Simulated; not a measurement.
# UBr4O4K2, a composed functional: a self-consistent calculation at fixed positions

Program: an electronic-structure code (development build), plane waves with its own PAW datasets. The cell matches entry 4326618 of the Crystallography Open Database, at 1.000 times its volume per atom.

## Input

Lengths are in Å, energies in eV and positions fractional. Keys for the starting density, mixing and convergence are left out.

```yaml
crystal:
  lattice:
    - [6.7525, 0.0, 0.0]
    - [-3.1495, 6.05452, 0.0]
    - [-1.24925, -1.24175, 7.36531]
  atoms:
    - { symbol: U, position: [0.0, 0.0, 0.0] }
    - { symbol: Br, position: [0.17568, 0.39902, 0.85341] }
    - { symbol: Br, position: [0.82432, 0.60098, 0.14659] }
    - { symbol: Br, position: [0.2206, 0.24392, 0.35314] }
    - { symbol: Br, position: [0.7794, 0.75608, 0.64686] }
    - { symbol: O, position: [0.2485, 0.9784, 0.985] }
    - { symbol: O, position: [0.7515, 0.0216, 0.015] }
    - { symbol: O, position: [0.7212, 0.2034, 0.4348] }
    - { symbol: O, position: [0.2788, 0.7966, 0.5652] }
    - { symbol: K, position: [0.42962, 0.7726, 0.25175] }
    - { symbol: K, position: [0.57038, 0.2274, 0.74825] }
kpoints:
  mp_grid: { grid: [3, 3, 3], shift: [0.0, 0.0, 0.0] }
magnetization:
  spin_polarized: false
scf:
  occupations: { method: cold, width: 0.2595 }
  lower_state_search: "off"
hamiltonian:
  pseudopotentials: { kind: paw }
  xc: { exchange: { slater: 0.53, rpw86: 0.47 }, correlation: pbesol }
basis:
  ecutwfc: 420
```

## Result

- Free energy: -30125.2375 eV per cell, -2738.6580 eV per atom (its zero depends on the PAW datasets)
- Energy extrapolated to zero smearing: -30125.2296 eV per cell
- Valence electrons: 84
- k-points at the start of the run: 14
- Spin: not polarised

Electrons near each atom are the smooth valence density's integral over a sphere (radii in Å: U 1.40, Br 1.40, O 0.95, K 1.40). The spheres may overlap, only waves up to 11 Å⁻¹ are summed, and the values aren't ionic charges.

| Atom | Electrons |
|---|---|
| U 1 | 12.13 |
| Br 2 | 5.99 |
| Br 3 | 5.99 |
| Br 4 | 5.92 |
| Br 5 | 5.92 |
| O 6 | 5.82 |
| O 7 | 5.82 |
| O 8 | 5.14 |
| O 9 | 5.14 |
| K 10 | 7.81 |
| K 11 | 7.81 |

Long-wave Fourier components of the smooth valence density, as the integral over the cell of the density times exp(-iG·r), in electrons:

| h k l | d, Å | Re | Im |
|---|---|---|---|
| 0 0 1 | 7.365 | 12.3 | 0.00 |
| 0 1 0 | 5.970 | 18.4 | 0.00 |
| 1 0 0 | 5.840 | 2.28 | 0.00 |
| 1 -1 0 | 5.793 | 2.46 | 0.00 |
| 1 0 -1 | 5.170 | 14.8 | 0.00 |
| 0 1 -1 | 5.068 | 5.91 | 0.00 |
| 1 -1 -1 | 4.691 | 6.53 | 0.00 |
| 1 -1 1 | 4.427 | 18.5 | 0.00 |
| 0 1 1 | 4.301 | 17.1 | 0.00 |
| 1 0 1 | 4.149 | 10.4 | 0.00 |
| 0 0 2 | 3.683 | 7.59 | 0.00 |
| 1 0 -2 | 3.485 | 6.65 | 0.00 |
| 1 1 0 | 3.431 | 6.50 | 0.00 |
| 1 1 -1 | 3.421 | 12.3 | 0.00 |

This state isn't known to be the ground state.
